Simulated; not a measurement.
# Si, RPBE: a self-consistent calculation at fixed positions

Program: an electronic-structure code (development build), plane waves with its own PAW datasets. The system is an isolated atom, molecule or cluster in a periodic box.

## Input

Lengths are in Å, energies in eV and positions fractional. Keys for the starting density, mixing and convergence are left out.

```yaml
crystal:
  lattice:
    - [10.105301, 0.0, 0.0]
    - [0.0, 8.504347, 0.0]
    - [0.0, 0.0, 8.579547]
  atoms:
    - { symbol: Si, position: [0.533671, 0.05008, 0.279149] }
kpoints:
  mp_grid: { grid: [1, 1, 1], shift: [0.0, 0.0, 0.0] }
magnetization:
  spin_polarized: false
scf:
  occupations: { method: fermi_dirac, width: 0.1117 }
  lower_state_search: "off"
hamiltonian:
  pseudopotentials: { kind: paw }
  xc: rpbe
basis:
  ecutwfc: 420
```

## Result

- Free energy: -634.2003 eV per cell, -634.2003 eV per atom (its zero depends on the PAW datasets)
- Energy extrapolated to zero smearing: -633.9871 eV per cell
- Valence electrons: 4
- k-points at the start of the run: 1
- Spin: not polarised

Electrons near each atom are the smooth valence density's integral over a sphere (radii in Å: Si 1.40). The spheres may overlap, only waves up to 11 Å⁻¹ are summed, and the values aren't ionic charges.

| Atom | Electrons |
|---|---|
| Si 1 | 2.54 |

Long-wave Fourier components of the smooth valence density, as its integral over the cell times exp(-iG·r), in electrons:

| h k l | d, Å | Re | Im |
|---|---|---|---|
| 1 0 0 | 10.105 | -3.42 | 0.73 |
| 0 0 1 | 8.579 | -0.61 | -3.28 |
| 0 1 0 | 8.504 | 3.16 | -1.03 |
| 1 0 1 | 6.540 | 1.13 | 2.71 |
| 1 0 -1 | 6.540 | -0.08 | -2.93 |
| 1 1 0 | 6.507 | -2.53 | 1.47 |
| 1 -1 0 | 6.507 | -2.91 | -0.30 |
| 0 1 1 | 6.040 | -1.33 | -2.45 |
| 0 1 -1 | 6.040 | 0.36 | 2.76 |
| 1 1 1 | 5.184 | 1.60 | 1.86 |
| 1 1 -1 | 5.184 | -0.83 | -2.31 |
| 1 -1 1 | 5.184 | 0.20 | 2.45 |
| 1 -1 -1 | 5.184 | 0.69 | -2.36 |
| 2 0 0 | 5.053 | 2.17 | -0.98 |

This state isn't known to be the ground state.
